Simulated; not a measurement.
# Rh4Sm2, PBE +U with spin-orbit coupling: a self-consistent calculation at fixed positions

Program: an electronic-structure code (development build), plane waves with its own PAW datasets. The cell matches entry 1522390 of the Crystallography Open Database, at 1.035 times its volume per atom.

## Input

Lengths are in Å, energies in eV and positions fractional. Keys for the starting density, mixing and convergence are left out.

```yaml
crystal:
  lattice:
    - [0.0, 3.79549167, 3.79549167]
    - [3.79549167, 0.0, 3.79549167]
    - [3.79549167, 3.79549167, 0.0]
  atoms:
    - { symbol: Rh, position: [0.625, 0.625, 0.625], spin: 1, spin_axis: [0.70711, 0.70711, 0.0] }
    - { symbol: Rh, position: [0.125, 0.625, 0.625], spin: 1, spin_axis: [0.70711, 0.70711, 0.0] }
    - { symbol: Rh, position: [0.625, 0.625, 0.125], spin: 1, spin_axis: [0.70711, 0.70711, 0.0] }
    - { symbol: Rh, position: [0.625, 0.125, 0.625], spin: 1, spin_axis: [0.70711, 0.70711, 0.0] }
    - { symbol: Sm, position: [0.0, 0.0, 0.0], spin: 5, spin_axis: [0.70711, 0.70711, 0.0] }
    - { symbol: Sm, position: [0.25, 0.25, 0.25], spin: 5, spin_axis: [0.70711, 0.70711, 0.0] }
kpoints:
  mp_grid: { grid: [4, 4, 4], shift: [0.0, 0.0, 0.0] }
magnetization:
  noncollinear: true
  spin_orbit: true
scf:
  occupations: { method: cold, width: 0.0228 }
hamiltonian:
  pseudopotentials: { kind: paw_fr }
  xc: pbe
  hubbard:
    projectors: all-electron-ortho-atomic
    sites: [{ species: Sm, l: f, u_eff: 5.53 }]
basis:
  ecutwfc: 420
```

## Result

- Free energy: -42126.0794 eV per cell, -7021.0132 eV per atom (its zero depends on the PAW datasets)
- Energy extrapolated to zero smearing: -42126.0792 eV per cell
- Valence electrons: 100
- k-points at the start of the run: 64 (the crystal's symmetry wasn't imposed)
- Spin: spinor wavefunctions
- Total spin moment of the cell: about (6.9, 6.9, 0.0) μB

Electrons near each atom are the smooth valence density's integral over a sphere (radii in Å: Rh 1.40, Sm 1.40). The spheres may overlap, only waves up to 11 Å⁻¹ are summed, and the values aren't ionic charges. The spin moments are the program's own, under a smooth weight round each atom that overlaps its neighbours', so an atom can show some of a neighbour's spin and they needn't add up to the total.

| Atom | Electrons | Spin moment (x, y, z), μB |
|---|---|---|
| Rh 1 | 16.35 | -0.10, -0.10, 0.00 |
| Rh 2 | 16.35 | -0.10, -0.10, 0.00 |
| Rh 3 | 16.35 | -0.10, -0.10, 0.00 |
| Rh 4 | 16.35 | -0.10, -0.10, 0.00 |
| Sm 5 | 13.71 | 3.40, 3.40, -0.04 |
| Sm 6 | 13.71 | 3.40, 3.40, 0.04 |

Eigenvalues of the Hubbard occupation matrices (spin and orbital together):

- Sm 5 4f: 0.00 0.01 0.01 0.01 0.01 0.01 0.01 0.04 0.06 1.00 1.00 1.00 1.00 1.00
- Sm 6 4f: 0.00 0.01 0.01 0.01 0.01 0.01 0.01 0.04 0.06 1.00 1.00 1.00 1.00 1.00

Long-wave Fourier components of the smooth valence density, as its integral over the cell times exp(-iG·r), in electrons:

| h k l | d, Å | Re | Im |
|---|---|---|---|
| 0 1 0 | 4.383 | -7.68 | 7.68 |
| 1 0 0 | 4.383 | -7.68 | 7.68 |
| 0 0 1 | 4.383 | -7.68 | 7.68 |
| 1 1 1 | 4.383 | -7.68 | -7.68 |
| 1 -1 0 | 2.684 | 15.1 | 0.00 |
| 0 1 -1 | 2.684 | 15.1 | 0.00 |
| 1 0 -1 | 2.684 | 15.1 | 0.00 |
| 1 2 1 | 2.684 | 15.1 | 0.00 |
| 2 1 1 | 2.684 | 15.1 | 0.00 |
| 1 1 2 | 2.684 | 15.1 | 0.00 |
| 0 2 1 | 2.289 | 17.7 | 17.7 |
| 1 2 0 | 2.289 | 17.7 | 17.7 |
| 1 -1 1 | 2.289 | 17.7 | -17.7 |
| 1 -1 -1 | 2.289 | 17.7 | 17.7 |

This state isn't known to be the ground state. An open f shell has many self-consistent states, and a run often ends in a higher one.
